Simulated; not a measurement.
# Ca2H2W2, r2SCAN with spin-orbit coupling: a self-consistent calculation at fixed positions

Program: an electronic-structure code (development build), plane waves with its own PAW datasets. The cell is a known structure type with other elements put in, at an estimated volume. It was generated, and needn't be a real material.

## Input

Lengths are in Å, energies in eV and positions fractional. Keys for the starting density, mixing and convergence are left out.

```yaml
crystal:
  lattice:
    - [3.540857, 0.0, 0.0]
    - [0.0, 3.540857, 0.0]
    - [0.0, 0.0, 7.776666]
  atoms:
    - { symbol: Ca, position: [0.0, 0.5, 0.16] }
    - { symbol: Ca, position: [0.5, 0.0, 0.84] }
    - { symbol: H, position: [0.0, 0.0, 0.0] }
    - { symbol: H, position: [0.5, 0.5, 0.0] }
    - { symbol: W, position: [0.0, 0.5, 0.675], spin: 1, spin_axis: [0.0, 0.0, 1.0] }
    - { symbol: W, position: [0.5, 0.0, 0.325], spin: -1, spin_axis: [0.0, 0.0, 1.0] }
kpoints:
  mp_grid: { grid: [5, 5, 3], shift: [0.0, 0.0, 0.5] }
magnetization:
  noncollinear: true
  spin_orbit: true
scf:
  occupations: { method: fermi_dirac }
hamiltonian:
  pseudopotentials: { kind: paw_fr }
  xc: r2scan
basis:
  ecutwfc: 500
```

## Result

- Free energy: -24410.7539 eV per cell, -4068.4590 eV per atom (its zero depends on the PAW datasets)
- Energy extrapolated to zero smearing: -24410.6939 eV per cell
- Valence electrons: 50
- k-points at the start of the run: 13
- Spin: spinor wavefunctions
- Total spin moment of the cell: about (0.0, 0.0, 0.0) μB

Electrons near each atom are the smooth valence density's integral over a sphere (radii in Å: Ca 1.40, H 0.66, W 1.40). The spheres may overlap, only waves up to 11 Å⁻¹ are summed, and the values aren't ionic charges. The spin moments are the program's own, under a smooth weight round each atom that overlaps its neighbours', so an atom can show some of a neighbour's spin and they needn't add up to the total.

| Atom | Electrons | Spin moment (x, y, z), μB |
|---|---|---|
| Ca 1 | 8.89 | 0.00, 0.00, -0.23 |
| Ca 2 | 8.89 | 0.00, 0.00, 0.23 |
| H 3 | 0.69 | 0.00, 0.00, 0.00 |
| H 4 | 0.69 | 0.00, 0.00, 0.00 |
| W 5 | 12.14 | 0.00, 0.00, 1.93 |
| W 6 | 12.14 | 0.00, 0.00, -1.93 |

Long-wave Fourier components of the smooth valence density, as its integral over the cell times exp(-iG·r), in electrons:

| h k l | d, Å | Re | Im |
|---|---|---|---|
| 0 0 1 | 7.777 | 0.13 | 0.00 |
| 0 0 2 | 3.888 | -15.1 | 0.00 |
| 0 1 1 | 3.223 | 0.00 | -3.93 |
| 0 1 -1 | 3.223 | 0.00 | 3.93 |
| 1 0 1 | 3.223 | 0.00 | 3.93 |
| 1 0 -1 | 3.223 | 0.00 | -3.93 |
| 0 1 2 | 2.618 | 0.00 | 19.0 |
| 0 1 -2 | 2.618 | 0.00 | -19.0 |
| 1 0 2 | 2.618 | 0.00 | -19.0 |
| 1 0 -2 | 2.618 | 0.00 | 19.0 |
| 0 0 3 | 2.592 | 3.76 | 0.00 |
| 1 1 0 | 2.504 | -19.6 | 0.00 |
| 1 -1 0 | 2.504 | -19.6 | 0.00 |
| 1 1 1 | 2.383 | 1.24 | 0.00 |

This state isn't known to be the ground state.
